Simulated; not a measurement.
# PbBa2Sb2, BLYP: a self-consistent calculation at fixed positions

Program: an electronic-structure code (development build), plane waves with its own PAW datasets. The cell is a slab in vacuum. It was generated, and needn't be a real material.

## Input

Lengths are in Å, energies in eV and positions fractional. Keys for the starting density, mixing and convergence are left out.

```yaml
crystal:
  lattice:
    - [4.814711, 0.0, 0.0]
    - [2.450261, -6.293876, 0.0]
    - [0.0, 0.0, 13.674394]
  atoms:
    - { symbol: Pb, position: [0.935003, 0.826277, 0.240457] }
    - { symbol: Ba, position: [0.437998, 0.510237, 0.339402] }
    - { symbol: Ba, position: [0.127549, 0.252398, 0.100746] }
    - { symbol: Sb, position: [0.452263, 0.63651, 0.094761] }
    - { symbol: Sb, position: [0.197702, 0.095967, 0.354505] }
kpoints:
  mp_grid: { grid: [4, 3, 1], shift: [0.0, 0.5, 0.0] }
magnetization:
  spin_polarized: false
scf:
  occupations: { method: fermi_dirac }
  lower_state_search: "off"
hamiltonian:
  pseudopotentials: { kind: paw }
  xc: blyp
basis:
  ecutwfc: 420
```

## Result

- Free energy: -36875.7556 eV per cell, -7375.1511 eV per atom (its zero depends on the PAW datasets)
- Energy extrapolated to zero smearing: -36875.7020 eV per cell
- Valence electrons: 64
- k-points at the start of the run: 7
- Spin: not polarised

Electrons near each atom are the smooth valence density's integral over a sphere (radii in Å: Pb 1.40, Ba 1.40, Sb 1.40). The spheres may overlap, only waves up to 11 Å⁻¹ are summed, and the values aren't ionic charges.

| Atom | Electrons |
|---|---|
| Pb 1 | 12.08 |
| Ba 2 | 7.42 |
| Ba 3 | 7.35 |
| Sb 4 | 13.14 |
| Sb 5 | 13.11 |

Long-wave Fourier components of the smooth valence density, as its integral over the cell times exp(-iG·r), in electrons:

| h k l | d, Å | Re | Im |
|---|---|---|---|
| 0 0 1 | 13.674 | 6.54 | -46.7 |
| 0 0 2 | 6.837 | -11.7 | -1.37 |
| 0 1 0 | 6.294 | 0.20 | 6.23 |
| 0 1 1 | 5.717 | -3.61 | 4.50 |
| 0 1 -1 | 5.717 | -15.7 | 10.3 |
| 0 1 2 | 4.631 | 2.31 | 4.67 |
| 0 1 -2 | 4.631 | -17.2 | -16.7 |
| 0 0 3 | 4.558 | 10.5 | -12.0 |
| 1 1 0 | 4.507 | 8.80 | -9.30 |
| 1 0 0 | 4.487 | 0.66 | -16.8 |
| 1 1 1 | 4.281 | 1.08 | -7.37 |
| 1 1 -1 | 4.281 | 6.83 | 4.05 |
| 1 0 1 | 4.263 | -15.6 | -1.95 |
| 1 0 -1 | 4.263 | 5.60 | 5.81 |

This state isn't known to be the ground state.
